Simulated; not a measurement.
# Pt4Sr2Cd8, r2SCAN: a self-consistent calculation at fixed positions

Program: an electronic-structure code (development build), plane waves with its own PAW datasets. The cell is a slab in vacuum. It was generated, and needn't be a real material.

## Input

Lengths are in Å, energies in eV and positions fractional. Keys for the starting density, mixing and convergence are left out.

```yaml
crystal:
  lattice:
    - [8.237629, 0.0, 0.0]
    - [-0.009744, 9.359022, 0.0]
    - [0.0, 0.0, 14.907515]
  atoms:
    - { symbol: Pt, position: [0.28407, 0.438776, 0.184119] }
    - { symbol: Pt, position: [0.226738, 0.917995, 0.178062] }
    - { symbol: Pt, position: [0.733902, 0.771142, 0.066094] }
    - { symbol: Pt, position: [0.798946, 0.260671, 0.060986] }
    - { symbol: Sr, position: [0.978199, 0.190231, 0.228389] }
    - { symbol: Sr, position: [0.512797, 0.692516, 0.249835] }
    - { symbol: Cd, position: [0.84407, 0.537451, 0.122362] }
    - { symbol: Cd, position: [0.097788, 0.359719, 0.03283] }
    - { symbol: Cd, position: [0.152866, 0.680018, 0.080167] }
    - { symbol: Cd, position: [0.899219, 0.830101, 0.198647] }
    - { symbol: Cd, position: [0.331756, 0.160366, 0.094237] }
    - { symbol: Cd, position: [0.583752, 0.361284, 0.195652] }
    - { symbol: Cd, position: [0.648408, 0.024425, 0.140127] }
    - { symbol: Cd, position: [0.389714, 0.853957, 0.007006] }
kpoints:
  mp_grid: { grid: [3, 2, 1], shift: [0.5, 0.0, 0.0] }
magnetization:
  spin_polarized: false
scf:
  occupations: { method: fermi_dirac, width: 0.0829 }
  lower_state_search: "off"
hamiltonian:
  pseudopotentials: { kind: paw }
  xc: r2scan
basis:
  ecutwfc: 500
```

## Result

- Free energy: -123399.0243 eV per cell, -8814.2160 eV per atom (its zero depends on the PAW datasets)
- Energy extrapolated to zero smearing: -123398.9350 eV per cell
- Valence electrons: 252
- k-points at the start of the run: 4
- Spin: not polarised

Electrons near each atom are the smooth valence density's integral over a sphere (radii in Å: Pt 1.40, Sr 1.40, Cd 1.40). The spheres may overlap, only waves up to 11 Å⁻¹ are summed, and the values aren't ionic charges.

| Atom | Electrons |
|---|---|
| Pt 1 | 16.91 |
| Pt 2 | 16.90 |
| Pt 3 | 17.02 |
| Pt 4 | 16.92 |
| Sr 5 | 7.99 |
| Sr 6 | 7.95 |
| Cd 7 | 18.84 |
| Cd 8 | 18.74 |
| Cd 9 | 18.72 |
| Cd 10 | 18.87 |
| Cd 11 | 18.71 |
| Cd 12 | 18.78 |
| Cd 13 | 18.74 |
| Cd 14 | 18.63 |

Long-wave Fourier components of the smooth valence density, as its integral over the cell times exp(-iG·r), in electrons:

| h k l | d, Å | Re | Im |
|---|---|---|---|
| 0 0 1 | 14.908 | 161 | -156 |
| 0 1 0 | 9.359 | -0.98 | 7.12 |
| 1 0 0 | 8.238 | 2.89 | -1.82 |
| 0 1 1 | 7.926 | 2.23 | 5.77 |
| 0 1 -1 | 7.926 | -2.08 | 1.91 |
| 0 0 2 | 7.454 | 5.17 | -153 |
| 1 0 1 | 7.210 | 12.8 | -5.76 |
| 1 0 -1 | 7.210 | -1.01 | -5.20 |
| 1 -1 0 | 6.187 | -19.1 | -6.21 |
| 1 1 0 | 6.180 | -20.4 | 3.38 |
| 0 1 2 | 5.831 | -1.72 | 2.94 |
| 0 1 -2 | 5.831 | 1.99 | -0.48 |
| 1 -1 1 | 5.714 | -48.0 | -7.46 |
| 1 -1 -1 | 5.714 | -15.5 | 8.14 |

This state isn't known to be the ground state.
